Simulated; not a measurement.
# K2SnSe2O8, r2SCAN: a self-consistent calculation at fixed positions

Program: an electronic-structure code (development build), plane waves with its own PAW datasets. The cell is a known structure type with other elements put in, at an estimated volume. It was generated, and needn't be a real material.

## Input

Lengths are in Å, energies in eV and positions fractional. Keys for the starting density, mixing and convergence are left out.

```yaml
crystal:
  lattice:
    - [2.766509, 4.791732, 0.0]
    - [-2.766509, 4.791732, 0.0]
    - [0.0, -3.194485, 7.000239]
  atoms:
    - { symbol: K, position: [0.79833, 0.79834, 0.395] }
    - { symbol: K, position: [0.20167, 0.20166, 0.605] }
    - { symbol: Sn, position: [0.0, 0.0, 0.0] }
    - { symbol: Se, position: [0.4033, 0.4033, 0.2099] }
    - { symbol: Se, position: [0.5967, 0.5967, 0.7901] }
    - { symbol: O, position: [0.333, 0.333, 0.999] }
    - { symbol: O, position: [0.667, 0.667, 0.001] }
    - { symbol: O, position: [0.723, 0.279, 0.281] }
    - { symbol: O, position: [0.279, 0.723, 0.281] }
    - { symbol: O, position: [0.279, 0.279, 0.281] }
    - { symbol: O, position: [0.721, 0.721, 0.719] }
    - { symbol: O, position: [0.721, 0.277, 0.719] }
    - { symbol: O, position: [0.277, 0.721, 0.719] }
kpoints:
  mp_grid: { grid: [4, 4, 3], shift: [0.5, 0.5, 0.5] }
magnetization:
  spin_polarized: false
scf:
  occupations: { method: fermi_dirac }
  lower_state_search: "off"
hamiltonian:
  pseudopotentials: { kind: paw }
  xc: r2scan
basis:
  ecutwfc: 500
```

## Result

- Free energy: -24618.8088 eV per cell, -1893.7545 eV per atom (its zero depends on the PAW datasets)
- Energy extrapolated to zero smearing: -24618.8088 eV per cell
- Valence electrons: 112
- k-points at the start of the run: 16
- Spin: not polarised

Electrons near each atom are the smooth valence density's integral over a sphere (radii in Å: K 1.40, Sn 1.40, Se 1.40, O 0.95). The spheres may overlap, only waves up to 11 Å⁻¹ are summed, and the values aren't ionic charges.

| Atom | Electrons |
|---|---|
| K 1 | 7.86 |
| K 2 | 7.86 |
| Sn 3 | 11.77 |
| Se 4 | 21.29 |
| Se 5 | 21.29 |
| O 6 | 6.12 |
| O 7 | 6.12 |
| O 8 | 6.08 |
| O 9 | 6.08 |
| O 10 | 6.08 |
| O 11 | 6.08 |
| O 12 | 6.08 |
| O 13 | 6.08 |

Long-wave Fourier components of the smooth valence density, as its integral over the cell times exp(-iG·r), in electrons:

| h k l | d, Å | Re | Im |
|---|---|---|---|
| 0 0 1 | 7.000 | 11.8 | 0.00 |
| 1 0 0 | 4.672 | -17.8 | 0.00 |
| 0 1 0 | 4.672 | -17.8 | 0.00 |
| 1 1 -1 | 4.672 | -17.8 | 0.00 |
| 0 1 -1 | 4.359 | 14.2 | 0.00 |
| 1 0 -1 | 4.359 | 14.2 | 0.00 |
| 1 1 0 | 4.359 | 14.2 | 0.00 |
| 0 1 1 | 3.539 | -17.7 | 0.00 |
| 1 0 1 | 3.539 | -17.7 | 0.00 |
| 1 1 -2 | 3.539 | -17.7 | 0.00 |
| 0 0 2 | 3.500 | -25.7 | 0.00 |
| 0 1 -2 | 3.159 | 36.7 | 0.00 |
| 1 0 -2 | 3.159 | 36.7 | 0.00 |
| 1 1 1 | 3.159 | 36.7 | 0.00 |

This state isn't known to be the ground state.
